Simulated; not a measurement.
# K4N4C4S4, r2SCAN: a self-consistent calculation at fixed positions

Program: an electronic-structure code (development build), plane waves with its own PAW datasets. The cell is strained, with displaced atoms. It was generated, and needn't be a real material.

## Input

Lengths are in Å, energies in eV and positions fractional. Keys for the starting density, mixing and convergence are left out.

```yaml
crystal:
  lattice:
    - [6.776849, 0.021678, 0.024036]
    - [0.024673, 7.748147, -0.006095]
    - [0.023946, -0.005335, 6.79809]
  atoms:
    - { symbol: K, position: [0.214678, 0.009115, 0.764003] }
    - { symbol: K, position: [0.775249, 0.500412, 0.259505] }
    - { symbol: K, position: [0.789998, 0.019478, 0.248273] }
    - { symbol: K, position: [0.20393, 0.515102, 0.752921] }
    - { symbol: "N", position: [0.072694, 0.252883, 0.402477] }
    - { symbol: "N", position: [0.903196, 0.229339, 0.917744] }
    - { symbol: "N", position: [0.070711, 0.756497, 0.08838] }
    - { symbol: "N", position: [0.918255, 0.756975, 0.602576] }
    - { symbol: C, position: [0.202768, 0.254466, 0.278551] }
    - { symbol: C, position: [0.781911, 0.250228, 0.79729] }
    - { symbol: C, position: [0.192984, 0.749172, 0.202071] }
    - { symbol: C, position: [0.796721, 0.735207, 0.728088] }
    - { symbol: S, position: [0.382062, 0.262721, 0.089266] }
    - { symbol: S, position: [0.61459, 0.244698, 0.611795] }
    - { symbol: S, position: [0.376251, 0.742231, 0.394529] }
    - { symbol: S, position: [0.622584, 0.745091, 0.903198] }
kpoints:
  mp_grid: { grid: [3, 3, 3], shift: [0.5, 0.5, 0.5] }
magnetization:
  spin_polarized: false
scf:
  occupations: { method: fermi_dirac, width: 0.0502 }
  lower_state_search: "off"
hamiltonian:
  pseudopotentials: { kind: paw }
  xc: r2scan
basis:
  ecutwfc: 500
```

## Result

- Free energy: -12346.1796 eV per cell, -771.6362 eV per atom (its zero depends on the PAW datasets)
- Energy extrapolated to zero smearing: -12346.1796 eV per cell
- Valence electrons: 96
- k-points at the start of the run: 14
- Spin: not polarised

Electrons near each atom are the smooth valence density's integral over a sphere (radii in Å: K 1.40, N 1.02, C 1.06, S 1.32). The spheres may overlap, only waves up to 11 Å⁻¹ are summed, and the values aren't ionic charges.

| Atom | Electrons |
|---|---|
| K 1 | 7.81 |
| K 2 | 7.81 |
| K 3 | 7.81 |
| K 4 | 7.81 |
| N 5 | 5.20 |
| N 6 | 5.31 |
| N 7 | 5.40 |
| N 8 | 5.26 |
| C 9 | 4.50 |
| C 10 | 4.74 |
| C 11 | 4.76 |
| C 12 | 4.71 |
| S 13 | 5.45 |
| S 14 | 5.55 |
| S 15 | 5.38 |
| S 16 | 5.60 |

Long-wave Fourier components of the smooth valence density, as its integral over the cell times exp(-iG·r), in electrons:

| h k l | d, Å | Re | Im |
|---|---|---|---|
| 0 1 0 | 7.748 | -0.22 | -0.59 |
| 0 0 1 | 6.798 | 2.45 | 0.34 |
| 1 0 0 | 6.777 | 12.3 | 1.14 |
| 1 1 0 | 5.117 | 2.57 | 1.19 |
| 0 1 -1 | 5.114 | 2.52 | -0.69 |
| 0 1 1 | 5.106 | -0.04 | 0.45 |
| 1 -1 0 | 5.085 | -0.08 | -0.58 |
| 1 0 1 | 4.816 | 3.52 | -0.52 |
| 1 0 -1 | 4.782 | -3.11 | 0.11 |
| 1 1 1 | 4.097 | -0.14 | -0.82 |
| 1 -1 1 | 4.084 | 2.33 | -0.97 |
| 1 1 -1 | 4.080 | 2.57 | 2.20 |
| 1 -1 -1 | 4.059 | -1.33 | -0.10 |
| 0 2 0 | 3.874 | -17.2 | -4.20 |

This state isn't known to be the ground state.
